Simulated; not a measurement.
# As3PbHo, PBE +U: a self-consistent calculation at fixed positions

Program: an electronic-structure code (development build), plane waves with its own PAW datasets. The cell is a known structure type with other elements put in, at an estimated volume. It was generated, and needn't be a real material.

## Input

Lengths are in Å, energies in eV and positions fractional. Keys for the starting density, mixing and convergence are left out.

```yaml
crystal:
  lattice:
    - [4.833983, 0.0, 0.0]
    - [0.0, 4.833983, 0.0]
    - [0.0, 0.0, 4.833983]
  symmetry: { detect: false, time_reversal: true }
  atoms:
    - { symbol: As, position: [0.5, 0.0, 0.0] }
    - { symbol: As, position: [0.0, 0.5, 0.0] }
    - { symbol: As, position: [0.0, 0.0, 0.5] }
    - { symbol: Pb, position: [0.5, 0.5, 0.5] }
    - { symbol: Ho, position: [0.0, 0.0, 0.0] }
kpoints:
  mp_grid: { grid: [4, 4, 4], shift: [0.5, 0.5, 0.5] }
magnetization:
  spin_polarized: false
scf:
  occupations: { method: methfessel_paxton, width: 0.102 }
hamiltonian:
  pseudopotentials: { kind: paw }
  xc: pbe
  hubbard:
    projectors: all-electron-ortho-atomic
    sites: [{ species: Ho, l: f, u_eff: 2.36 }]
basis:
  ecutwfc: 420
```

## Result

- Free energy: -37787.2241 eV per cell, -7557.4448 eV per atom (its zero depends on the PAW datasets)
- Energy extrapolated to zero smearing: -37787.2209 eV per cell
- Valence electrons: 80
- k-points at the start of the run: 32
- Spin: not polarised

Electrons near each atom are the smooth valence density's integral over a sphere (radii in Å: As 1.40, Pb 1.40, Ho 1.40). The spheres may overlap, only waves up to 11 Å⁻¹ are summed, and the values aren't ionic charges.

| Atom | Electrons |
|---|---|
| As 1 | 14.16 |
| As 2 | 14.16 |
| As 3 | 14.16 |
| Pb 4 | 11.77 |
| Ho 5 | 20.03 |

Eigenvalues of the Hubbard occupation matrices (for one spin):

- Ho 5 4f: 0.00 0.80 0.80 0.80 0.97 0.97 0.97

Long-wave Fourier components of the smooth valence density, as its integral over the cell times exp(-iG·r), in electrons:

| h k l | d, Å | Re | Im |
|---|---|---|---|
| 0 0 1 | 4.834 | 19.5 | 0.00 |
| 0 1 0 | 4.834 | 19.5 | 0.00 |
| 1 0 0 | 4.834 | 19.5 | 0.00 |
| 0 1 1 | 3.418 | 12.3 | 0.00 |
| 0 1 -1 | 3.418 | 12.3 | 0.00 |
| 1 0 1 | 3.418 | 12.3 | 0.00 |
| 1 0 -1 | 3.418 | 12.3 | 0.00 |
| 1 1 0 | 3.418 | 12.3 | 0.00 |
| 1 -1 0 | 3.418 | 12.3 | 0.00 |
| 1 1 1 | 2.791 | -22.6 | 0.00 |
| 1 1 -1 | 2.791 | -22.6 | 0.00 |
| 1 -1 1 | 2.791 | -22.6 | 0.00 |
| 1 -1 -1 | 2.791 | -22.6 | 0.00 |
| 0 0 2 | 2.417 | 42.8 | 0.00 |

This state isn't known to be the ground state.
